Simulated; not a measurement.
# Cs2Se2Hf2PZr3Cl3, r2SCAN: a self-consistent calculation at fixed positions

Program: an electronic-structure code (development build), plane waves with its own PAW datasets. The cell is a stack of two films. It was generated, and needn't be a real material.

## Input

Lengths are in Å, energies in eV and positions fractional. Keys for the starting density, mixing and convergence are left out.

```yaml
crystal:
  lattice:
    - [5.30718, -0.09485, -0.048224]
    - [-0.09485, 5.234945, -0.24598]
    - [-0.131558, -0.671048, 14.722181]
  atoms:
    - { symbol: Cs, position: [0.093726, 0.222886, 0.393433] }
    - { symbol: Cs, position: [0.619714, 0.728403, 0.233765] }
    - { symbol: Se, position: [0.115123, 0.237823, 0.166454] }
    - { symbol: Se, position: [0.58613, 0.747797, 0.470488] }
    - { symbol: Hf, position: [0.578404, 0.248839, 0.049935] }
    - { symbol: Hf, position: [0.102786, 0.71089, 0.048718] }
    - { symbol: P, position: [0.086458, 0.415448, 0.869698] }
    - { symbol: Zr, position: [0.10686, 0.39973, 0.658877] }
    - { symbol: Zr, position: [0.568981, 0.413688, 0.862609] }
    - { symbol: Zr, position: [0.099377, 0.910533, 0.864273] }
    - { symbol: Cl, position: [0.583292, 0.908635, 0.870278] }
    - { symbol: Cl, position: [0.057411, 0.928671, 0.664599] }
    - { symbol: Cl, position: [0.598172, 0.410022, 0.657601] }
kpoints:
  mp_grid: { grid: [4, 4, 2], shift: [0.0, 0.0, 0.5] }
magnetization:
  spin_polarized: false
scf:
  occupations: { method: fermi_dirac, width: 0.0681 }
  lower_state_search: "off"
hamiltonian:
  pseudopotentials: { kind: paw }
  xc: r2scan
basis:
  ecutwfc: 500
```

## Result

- Free energy: -70396.2938 eV per cell, -5415.0995 eV per atom (its zero depends on the PAW datasets)
- Energy extrapolated to zero smearing: -70396.2277 eV per cell
- Valence electrons: 164
- k-points at the start of the run: 16
- Spin: not polarised

Electrons near each atom are the smooth valence density's integral over a sphere (radii in Å: Cs 1.40, Se 1.40, Hf 1.40, P 1.39, Zr 1.40, Cl 1.28). The spheres may overlap, only waves up to 11 Å⁻¹ are summed, and the values aren't ionic charges.

| Atom | Electrons |
|---|---|
| Cs 1 | 6.68 |
| Cs 2 | 6.70 |
| Se 3 | 14.97 |
| Se 4 | 14.84 |
| Hf 5 | 23.70 |
| Hf 6 | 23.69 |
| P 7 | 4.71 |
| Zr 8 | 9.77 |
| Zr 9 | 10.00 |
| Zr 10 | 10.00 |
| Cl 11 | 6.38 |
| Cl 12 | 6.26 |
| Cl 13 | 6.23 |

Long-wave Fourier components of the smooth valence density, as its integral over the cell times exp(-iG·r), in electrons:

| h k l | d, Å | Re | Im |
|---|---|---|---|
| 0 0 1 | 14.672 | 44.6 | 1.42 |
| 0 0 2 | 7.336 | 27.2 | -19.1 |
| 1 0 0 | 5.304 | 2.19 | -9.12 |
| 0 1 0 | 5.216 | -9.79 | -4.89 |
| 0 1 -1 | 5.065 | 3.32 | -8.27 |
| 1 0 -1 | 5.021 | 6.94 | -9.54 |
| 1 0 1 | 4.955 | 4.35 | -10.0 |
| 0 0 3 | 4.891 | -0.78 | -24.7 |
| 0 1 1 | 4.776 | -4.16 | -15.7 |
| 0 1 -2 | 4.450 | 15.6 | 4.75 |
| 1 0 -2 | 4.341 | -4.43 | 21.2 |
| 1 0 2 | 4.257 | -26.0 | -8.51 |
| 0 1 2 | 4.076 | -18.3 | 24.1 |
| 1 -1 0 | 3.790 | 3.78 | -11.6 |

This state isn't known to be the ground state.
